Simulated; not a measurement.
# La2Rb2O4, PBE: a self-consistent calculation at fixed positions

Program: an electronic-structure code (development build), plane waves with its own PAW datasets. The cell is strained, with displaced atoms. It was generated, and needn't be a real material.

## Input

Lengths are in Å, energies in eV and positions fractional. Keys for the starting density, mixing and convergence are left out.

```yaml
crystal:
  lattice:
    - [5.665876, 3.269128, -0.06849]
    - [-1.923473, 3.329486, 0.015558]
    - [1.815044, 1.078687, 6.492722]
  atoms:
    - { symbol: La, position: [0.00685, 0.476545, 0.495756] }
    - { symbol: La, position: [0.483798, 0.008325, 0.515674] }
    - { symbol: Rb, position: [0.998261, 0.949653, 0.995343] }
    - { symbol: Rb, position: [0.50588, 0.508547, 0.009803] }
    - { symbol: O, position: [0.286452, 0.501927, 0.670941] }
    - { symbol: O, position: [0.771024, 0.04685, 0.656035] }
    - { symbol: O, position: [0.225059, 0.009069, 0.345652] }
    - { symbol: O, position: [0.725841, 0.484823, 0.323311] }
kpoints:
  mp_grid: { grid: [3, 5, 3], shift: [0.5, 0.0, 0.5] }
magnetization:
  spin_polarized: false
scf:
  occupations: { method: methfessel_paxton, width: 0.0301 }
  lower_state_search: "off"
hamiltonian:
  pseudopotentials: { kind: paw }
  xc: pbe
basis:
  ecutwfc: 420
```

## Result

- Free energy: -21314.9332 eV per cell, -2664.3666 eV per atom (its zero depends on the PAW datasets)
- Energy extrapolated to zero smearing: -21314.9332 eV per cell
- Valence electrons: 64
- k-points at the start of the run: 23
- Spin: not polarised

Electrons near each atom are the smooth valence density's integral over a sphere (radii in Å: La 1.40, Rb 1.40, O 0.95). The spheres may overlap, only waves up to 11 Å⁻¹ are summed, and the values aren't ionic charges.

| Atom | Electrons |
|---|---|
| La 1 | 8.33 |
| La 2 | 8.36 |
| Rb 3 | 7.48 |
| Rb 4 | 7.48 |
| O 5 | 5.65 |
| O 6 | 5.63 |
| O 7 | 5.66 |
| O 8 | 5.58 |

Long-wave Fourier components of the smooth valence density, as the integral over the cell of the density times exp(-iG·r), in electrons:

| h k l | d, Å | Re | Im |
|---|---|---|---|
| 0 0 1 | 6.514 | -14.5 | 0.28 |
| 1 0 0 | 6.242 | -0.51 | -0.69 |
| 1 0 1 | 5.383 | 0.77 | 0.78 |
| 1 0 -1 | 3.954 | -0.61 | 1.98 |
| 0 1 0 | 3.845 | -0.43 | -1.43 |
| 1 0 2 | 3.324 | 1.78 | 1.59 |
| 0 1 1 | 3.323 | -0.67 | 4.74 |
| 0 1 -1 | 3.299 | -1.59 | 2.83 |
| 1 -1 0 | 3.278 | 1.47 | -1.21 |
| 1 1 0 | 3.269 | 4.62 | -0.05 |
| 0 0 2 | 3.257 | 9.08 | -1.13 |
| 2 0 1 | 3.214 | 3.88 | -0.58 |
| 1 1 1 | 3.135 | -0.85 | 2.55 |
| 1 -1 1 | 3.123 | 0.51 | -2.75 |

This state isn't known to be the ground state.
